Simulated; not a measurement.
# SrF2, a composed functional: a self-consistent calculation at fixed positions

Program: an electronic-structure code (development build), plane waves with its own PAW datasets. The cell is a known structure type with other elements put in, at an estimated volume. It was generated, and needn't be a real material.

## Input

Lengths are in Å, energies in eV and positions fractional. Keys for the starting density, mixing and convergence are left out.

```yaml
crystal:
  lattice:
    - [0.0, 2.968336, 2.968336]
    - [2.968336, 0.0, 2.968336]
    - [2.968336, 2.968336, 0.0]
  atoms:
    - { symbol: Sr, position: [0.0, 0.0, 0.0] }
    - { symbol: F, position: [0.25, 0.25, 0.25] }
    - { symbol: F, position: [0.75, 0.75, 0.75] }
kpoints:
  mp_grid: { grid: [5, 5, 5], shift: [0.0, 0.0, 0.0] }
magnetization:
  spin_polarized: false
scf:
  occupations: { method: cold, width: 0.0287 }
  lower_state_search: "off"
hamiltonian:
  pseudopotentials: { kind: paw }
  xc: { exchange: r2scan, correlation: pbe }
basis:
  ecutwfc: 500
```

## Result

- Free energy: -5181.0686 eV per cell, -1727.0229 eV per atom (its zero depends on the PAW datasets)
- Energy extrapolated to zero smearing: -5181.0686 eV per cell
- Valence electrons: 24
- k-points at the start of the run: 10
- Spin: not polarised

Electrons near each atom are the smooth valence density's integral over a sphere (radii in Å: Sr 1.40, F 0.96). The spheres may overlap, only waves up to 11 Å⁻¹ are summed, and the values aren't ionic charges.

| Atom | Electrons |
|---|---|
| Sr 1 | 7.98 |
| F 2 | 6.76 |
| F 3 | 6.76 |

Long-wave Fourier components of the smooth valence density, as its integral over the cell times exp(-iG·r), in electrons:

| h k l | d, Å | Re | Im |
|---|---|---|---|
| 0 0 1 | 3.428 | 5.40 | 0.00 |
| 0 1 0 | 3.428 | 5.40 | 0.00 |
| 1 0 0 | 3.428 | 5.40 | 0.00 |
| 1 1 1 | 3.428 | 5.40 | 0.00 |
| 0 1 1 | 2.968 | -6.54 | 0.00 |
| 1 0 1 | 2.968 | -6.54 | 0.00 |
| 1 1 0 | 2.968 | -6.54 | 0.00 |
| 0 1 -1 | 2.099 | 11.1 | 0.00 |
| 1 0 -1 | 2.099 | 11.1 | 0.00 |
| 1 1 2 | 2.099 | 11.1 | 0.00 |
| 1 2 1 | 2.099 | 11.1 | 0.00 |
| 1 -1 0 | 2.099 | 11.1 | 0.00 |
| 2 1 1 | 2.099 | 11.1 | 0.00 |
| 0 1 2 | 1.790 | 1.69 | 0.00 |

This state isn't known to be the ground state.
